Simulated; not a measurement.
# SnCs2Cl6Na, r2SCAN: a self-consistent calculation at fixed positions

Program: an electronic-structure code (development build), plane waves with its own PAW datasets. The cell is a known structure type with other elements put in, then strained and with its atoms displaced. It was generated, and needn't be a real material.

## Input

Lengths are in Å, energies in eV and positions fractional. Keys for the starting density, mixing and convergence are left out.

```yaml
crystal:
  lattice:
    - [-0.037211, 5.416707, 5.402795]
    - [5.29755, 0.073684, 5.2919]
    - [5.361731, 5.369994, 0.009502]
  atoms:
    - { symbol: Sn, position: [0.48568, 0.51073, 0.49684] }
    - { symbol: Cs, position: [0.254417, 0.258865, 0.246567] }
    - { symbol: Cs, position: [0.750408, 0.748426, 0.754585] }
    - { symbol: Cl, position: [0.740372, 0.251287, 0.273223] }
    - { symbol: Cl, position: [0.243453, 0.74287, 0.255536] }
    - { symbol: Cl, position: [0.247371, 0.737223, 0.738269] }
    - { symbol: Cl, position: [0.737386, 0.250059, 0.729339] }
    - { symbol: Cl, position: [0.258671, 0.247558, 0.742345] }
    - { symbol: Cl, position: [0.736309, 0.72485, 0.279999] }
    - { symbol: Na, position: [0.995823, 0.991568, 0.005049] }
kpoints:
  mp_grid: { grid: [3, 3, 3], shift: [0.0, 0.5, 0.5] }
magnetization:
  spin_polarized: false
scf:
  occupations: { method: fermi_dirac }
  lower_state_search: "off"
hamiltonian:
  pseudopotentials: { kind: paw }
  xc: r2scan
basis:
  ecutwfc: 500
```

## Result

- Free energy: -25418.2561 eV per cell, -2541.8256 eV per atom (its zero depends on the PAW datasets)
- Energy extrapolated to zero smearing: -25418.2055 eV per cell
- Valence electrons: 83
- k-points at the start of the run: 14
- Spin: not polarised

Electrons near each atom are the smooth valence density's integral over a sphere (radii in Å: Sn 1.40, Cs 1.40, Cl 1.28, Na 1.40). The spheres may overlap, only waves up to 11 Å⁻¹ are summed, and the values aren't ionic charges.

| Atom | Electrons |
|---|---|
| Sn 1 | 12.11 |
| Cs 2 | 6.67 |
| Cs 3 | 6.67 |
| Cl 4 | 6.23 |
| Cl 5 | 6.23 |
| Cl 6 | 6.25 |
| Cl 7 | 6.23 |
| Cl 8 | 6.23 |
| Cl 9 | 6.25 |
| Na 10 | 8.26 |

Long-wave Fourier components of the smooth valence density, as its integral over the cell times exp(-iG·r), in electrons:

| h k l | d, Å | Re | Im |
|---|---|---|---|
| 1 0 0 | 6.251 | -5.21 | -0.87 |
| 1 1 1 | 6.194 | -6.28 | -0.38 |
| 0 0 1 | 6.179 | -7.14 | -0.36 |
| 0 1 0 | 6.081 | -5.75 | 1.04 |
| 1 0 1 | 5.355 | 18.4 | -0.42 |
| 0 1 1 | 5.348 | 18.5 | 0.95 |
| 1 1 0 | 5.341 | 18.5 | 1.97 |
| 2 1 1 | 3.825 | 16.2 | -0.21 |
| 1 0 -1 | 3.815 | 16.4 | -0.37 |
| 1 1 2 | 3.794 | 16.6 | -1.68 |
| 1 -1 0 | 3.774 | 15.9 | 0.34 |
| 1 2 1 | 3.743 | 16.1 | -0.44 |
| 0 1 -1 | 3.740 | 16.2 | -0.90 |
| 2 1 0 | 3.257 | 0.21 | -0.10 |

This state isn't known to be the ground state.
